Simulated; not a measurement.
# O3Se2Pd2La2, a composed functional: a self-consistent calculation at fixed positions

Program: an electronic-structure code (development build), plane waves with its own PAW datasets. The cell is a known structure type with other elements put in, at an estimated volume. It was generated, and needn't be a real material.

## Input

Lengths are in Å, energies in eV and positions fractional. Keys for the starting density, mixing and convergence are left out.

```yaml
crystal:
  lattice:
    - [0.0, 4.113026, 0.0]
    - [4.113087, 0.0, 0.0]
    - [2.056543, 2.056513, -9.307682]
  atoms:
    - { symbol: O, position: [0.25, 0.75, 0.5] }
    - { symbol: O, position: [0.75, 0.25, 0.5] }
    - { symbol: O, position: [0.5, 0.5, 0.0] }
    - { symbol: Se, position: [0.09533, 0.09533, 0.80934] }
    - { symbol: Se, position: [0.90467, 0.90467, 0.19066] }
    - { symbol: Pd, position: [0.0, 0.5, 0.0] }
    - { symbol: Pd, position: [0.5, 0.0, 0.0] }
    - { symbol: La, position: [0.6837, 0.6837, 0.6326] }
    - { symbol: La, position: [0.3163, 0.3163, 0.3674] }
kpoints:
  mp_grid: { grid: [5, 5, 2], shift: [0.0, 0.0, 0.0] }
magnetization:
  spin_polarized: false
scf:
  occupations: { method: fermi_dirac }
  lower_state_search: "off"
hamiltonian:
  pseudopotentials: { kind: paw }
  xc: { exchange: r2scan, correlation: pbe }
basis:
  ecutwfc: 500
```

## Result

- Free energy: -39169.9861 eV per cell, -4352.2207 eV per atom (its zero depends on the PAW datasets)
- Energy extrapolated to zero smearing: -39169.9139 eV per cell
- Valence electrons: 108
- k-points at the start of the run: 26
- Spin: not polarised

Electrons near each atom are the smooth valence density's integral over a sphere (radii in Å: O 0.95, Se 1.40, Pd 1.40, La 1.40). The spheres may overlap, only waves up to 11 Å⁻¹ are summed, and the values aren't ionic charges.

| Atom | Electrons |
|---|---|
| O 1 | 5.75 |
| O 2 | 5.75 |
| O 3 | 5.71 |
| Se 4 | 15.11 |
| Se 5 | 15.11 |
| Pd 6 | 17.41 |
| Pd 7 | 17.41 |
| La 8 | 8.19 |
| La 9 | 8.19 |

Long-wave Fourier components of the smooth valence density, as its integral over the cell times exp(-iG·r), in electrons:

| h k l | d, Å | Re | Im |
|---|---|---|---|
| 0 0 1 | 9.308 | 26.4 | 0.00 |
| 0 0 2 | 4.654 | 24.8 | 0.00 |
| 0 1 0 | 4.016 | 11.2 | 0.00 |
| 0 1 1 | 4.016 | 11.2 | 0.00 |
| 1 0 0 | 4.016 | 11.2 | 0.00 |
| 1 0 1 | 4.016 | 11.2 | 0.00 |
| 0 1 2 | 3.428 | -0.82 | 0.00 |
| 0 1 -1 | 3.428 | -0.82 | 0.00 |
| 1 0 2 | 3.428 | -0.82 | 0.00 |
| 1 0 -1 | 3.428 | -0.82 | 0.00 |
| 0 0 3 | 3.103 | 5.56 | 0.00 |
| 1 1 1 | 2.908 | 1.50 | 0.00 |
| 1 -1 0 | 2.908 | 1.51 | 0.00 |
| 1 1 0 | 2.776 | -6.10 | 0.00 |

This state isn't known to be the ground state.
